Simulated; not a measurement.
# CdMgW2O6, r2SCAN: a self-consistent calculation at fixed positions

Program: an electronic-structure code (development build), plane waves with its own PAW datasets. The cell is a slab in vacuum. It was generated, and needn't be a real material.

## Input

Lengths are in Å, energies in eV and positions fractional. Keys for the starting density, mixing and convergence are left out.

```yaml
crystal:
  lattice:
    - [4.939257, 0.0, 0.0]
    - [-2.448888, -5.555403, 0.0]
    - [0.0, 0.0, 15.266497]
  atoms:
    - { symbol: Cd, position: [0.057664, 0.973531, 0.034138] }
    - { symbol: Mg, position: [0.743436, 0.407047, 0.173857] }
    - { symbol: W, position: [0.385082, 0.65407, 0.103461] }
    - { symbol: W, position: [0.102084, 0.109364, 0.235747] }
    - { symbol: O, position: [0.126872, 0.681294, 0.23774] }
    - { symbol: O, position: [0.645908, 0.687414, 0.237518] }
    - { symbol: O, position: [0.90136, 0.743652, 0.1139] }
    - { symbol: O, position: [0.357035, 0.110902, 0.086477] }
    - { symbol: O, position: [0.831907, 0.084963, 0.099756] }
    - { symbol: O, position: [0.568302, 0.003016, 0.224122] }
kpoints:
  mp_grid: { grid: [4, 3, 1], shift: [0.0, 0.0, 0.0] }
magnetization:
  spin_polarized: false
scf:
  occupations: { method: fermi_dirac }
  lower_state_search: "off"
hamiltonian:
  pseudopotentials: { kind: paw }
  xc: r2scan
basis:
  ecutwfc: 500
```

## Result

- Free energy: -34369.1993 eV per cell, -3436.9199 eV per atom (its zero depends on the PAW datasets)
- Energy extrapolated to zero smearing: -34369.0107 eV per cell
- Valence electrons: 94
- k-points at the start of the run: 7
- Spin: not polarised

Electrons near each atom are the smooth valence density's integral over a sphere (radii in Å: Cd 1.40, Mg 1.40, W 1.40, O 0.95). The spheres may overlap, only waves up to 11 Å⁻¹ are summed, and the values aren't ionic charges.

| Atom | Electrons |
|---|---|
| Cd 1 | 20.95 |
| Mg 2 | 9.15 |
| W 3 | 11.70 |
| W 4 | 11.61 |
| O 5 | 5.38 |
| O 6 | 5.38 |
| O 7 | 5.74 |
| O 8 | 5.92 |
| O 9 | 5.63 |
| O 10 | 5.39 |

Long-wave Fourier components of the smooth valence density, as its integral over the cell times exp(-iG·r), in electrons:

| h k l | d, Å | Re | Im |
|---|---|---|---|
| 0 0 1 | 15.267 | 51.9 | -62.8 |
| 0 0 2 | 7.633 | -8.92 | -49.4 |
| 0 1 0 | 5.555 | 22.0 | 9.51 |
| 0 1 1 | 5.221 | 22.2 | -1.03 |
| 0 1 -1 | 5.221 | 11.9 | 14.1 |
| 0 0 3 | 5.089 | -11.7 | -8.57 |
| 1 0 0 | 4.520 | 14.5 | -3.96 |
| 1 -1 0 | 4.507 | 16.7 | -7.60 |
| 0 1 2 | 4.492 | 17.3 | -3.73 |
| 0 1 -2 | 4.492 | 6.96 | 8.11 |
| 1 0 1 | 4.334 | 12.6 | -9.18 |
| 1 0 -1 | 4.334 | 9.84 | -0.07 |
| 1 -1 1 | 4.323 | 10.7 | -12.1 |
| 1 -1 -1 | 4.323 | 15.4 | -1.32 |

This state isn't known to be the ground state.
